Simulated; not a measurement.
# FeO3Ba, PBE with spin-orbit coupling: a self-consistent calculation at fixed positions

Program: an electronic-structure code (development build), plane waves with its own PAW datasets. The cell is strained, with displaced atoms. It was generated, and needn't be a real material.

## Input

Lengths are in Å, energies in eV and positions fractional. Keys for the starting density, mixing and convergence are left out.

```yaml
crystal:
  lattice:
    - [4.047622, 0.028057, -0.028725]
    - [0.028057, 4.12193, 0.113968]
    - [-0.028725, 0.113968, 4.123878]
  atoms:
    - { symbol: Fe, position: [0.469088, 0.535045, 0.517094], spin: 4, spin_axis: [0.99995, 0.00693, -0.0071] }
    - { symbol: O, position: [0.547599, 0.494672, 0.016465] }
    - { symbol: O, position: [0.024707, 0.497794, 0.479167] }
    - { symbol: O, position: [0.461041, 0.016561, 0.468959] }
    - { symbol: Ba, position: [0.017367, 0.985632, 0.039527] }
kpoints:
  mp_grid: { grid: [5, 5, 5], shift: [0.0, 0.0, 0.0] }
magnetization:
  noncollinear: true
  spin_orbit: true
scf:
  occupations: { method: methfessel_paxton, width: 0.2296 }
hamiltonian:
  pseudopotentials: { kind: paw_fr }
  xc: pbe
basis:
  ecutwfc: 420
```

## Result

- Free energy: -12138.6572 eV per cell, -2427.7314 eV per atom (its zero depends on the PAW datasets)
- Energy extrapolated to zero smearing: -12138.6563 eV per cell
- Valence electrons: 44
- k-points at the start of the run: 125
- Spin: spinor wavefunctions
- Total spin moment of the cell: about (0.0, -3.8, -1.2) μB

Electrons near each atom are the smooth valence density's integral over a sphere (radii in Å: Fe 1.40, O 0.95, Ba 1.40). The spheres may overlap, only waves up to 11 Å⁻¹ are summed, and the values aren't ionic charges. The spin moments are the program's own, under a smooth weight round each atom that overlaps its neighbours', so an atom can show some of a neighbour's spin and they needn't add up to the total.

| Atom | Electrons | Spin moment (x, y, z), μB |
|---|---|---|
| Fe 1 | 15.85 | 0.03, -2.97, -0.98 |
| O 2 | 5.55 | 0.00, -0.29, -0.10 |
| O 3 | 5.61 | 0.00, -0.48, -0.16 |
| O 4 | 5.58 | 0.00, -0.35, -0.11 |
| Ba 5 | 7.43 | 0.00, -0.01, 0.00 |

Long-wave Fourier components of the smooth valence density, as the integral over the cell of the density times exp(-iG·r), in electrons:

| h k l | d, Å | Re | Im |
|---|---|---|---|
| 0 0 1 | 4.119 | -12.6 | -2.19 |
| 0 1 0 | 4.117 | -12.3 | 2.53 |
| 1 0 0 | 4.047 | -12.1 | -3.61 |
| 0 1 1 | 2.996 | 9.44 | -3.61 |
| 1 0 -1 | 2.908 | 9.57 | 6.08 |
| 1 1 0 | 2.907 | 9.75 | -1.48 |
| 1 0 1 | 2.866 | 9.39 | 3.54 |
| 1 -1 0 | 2.866 | 8.78 | 1.65 |
| 0 1 -1 | 2.834 | 9.51 | -0.03 |
| 1 -1 -1 | 2.408 | 4.54 | -6.20 |
| 1 1 1 | 2.408 | 3.10 | 0.60 |
| 1 1 -1 | 2.344 | 3.04 | -2.14 |
| 1 -1 1 | 2.300 | 2.48 | -3.43 |
| 0 0 2 | 2.059 | 18.3 | -1.00 |

This state isn't known to be the ground state.
